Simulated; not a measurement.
# B2Co3Lu, HSE06: a self-consistent calculation at fixed positions

Program: an electronic-structure code (development build), plane waves with its own PAW datasets. The cell is a known structure type with other elements put in, at an estimated volume. It was generated, and needn't be a real material.

## Input

Lengths are in Å, energies in eV and positions fractional. Keys for the starting density, mixing and convergence are left out.

```yaml
crystal:
  lattice:
    - [2.464424, 4.268504, 0.0]
    - [-2.464424, 4.268504, 0.0]
    - [0.0, 0.0, 3.091731]
  atoms:
    - { symbol: B, position: [0.3333, 0.3334, 0.0] }
    - { symbol: B, position: [0.6666, 0.6667, 0.0] }
    - { symbol: Co, position: [0.5, 0.5, 0.5] }
    - { symbol: Co, position: [0.5, 0.0, 0.5] }
    - { symbol: Co, position: [0.0, 0.5, 0.5] }
    - { symbol: Lu, position: [0.0, 0.0, 0.0] }
kpoints:
  mp_grid: { grid: [3, 3, 4], shift: [0, 0, 0] }
magnetization:
  spin_polarized: false
scf:
  occupations: { method: fermi_dirac }
hamiltonian:
  pseudopotentials: { kind: paw }
  xc: hse06
basis:
  ecutwfc: 420
```

## Result

The hybrid ran on the mesh above. Its free energy and density were then corrected to a 4×4×6 mesh, by adding the change that a PBE run showed between the two meshes.

- Free energy: -30417.6750 eV per cell, -5069.6125 eV per atom (its zero depends on the PAW datasets)
- Valence electrons: 82
- k-points at the start of the run: 12
- Spin: not polarised

Electrons near each atom are the smooth valence density's integral over a sphere (radii in Å: B 1.15, Co 1.39, Lu 1.40). The spheres may overlap, only waves up to 11 Å⁻¹ are summed, and the values aren't ionic charges.

| Atom | Electrons |
|---|---|
| B 1 | 2.98 |
| B 2 | 2.98 |
| Co 3 | 17.44 |
| Co 4 | 17.44 |
| Co 5 | 17.44 |
| Lu 6 | 22.91 |

Long-wave Fourier components of the smooth valence density, as its integral over the cell times exp(-iG·r), in electrons:

| h k l | d, Å | Re | Im |
|---|---|---|---|
| 0 1 0 | 4.269 | 3.70 | 0.00 |
| 1 0 0 | 4.269 | 3.70 | 0.00 |
| 1 1 0 | 4.269 | 3.70 | 0.00 |
| 0 0 1 | 3.092 | -18.3 | 0.00 |
| 0 1 1 | 2.504 | 25.7 | 0.00 |
| 0 1 -1 | 2.504 | 25.7 | 0.00 |
| 1 0 1 | 2.504 | 25.7 | 0.00 |
| 1 0 -1 | 2.504 | 25.7 | 0.00 |
| 1 1 1 | 2.504 | 25.7 | 0.00 |
| 1 1 -1 | 2.504 | 25.7 | 0.00 |
| 1 -1 0 | 2.464 | 5.54 | 0.00 |
| 1 2 0 | 2.464 | 5.54 | 0.00 |
| 2 1 0 | 2.464 | 5.54 | 0.00 |
| 0 2 0 | 2.134 | 42.9 | 0.00 |

This state isn't known to be the ground state.
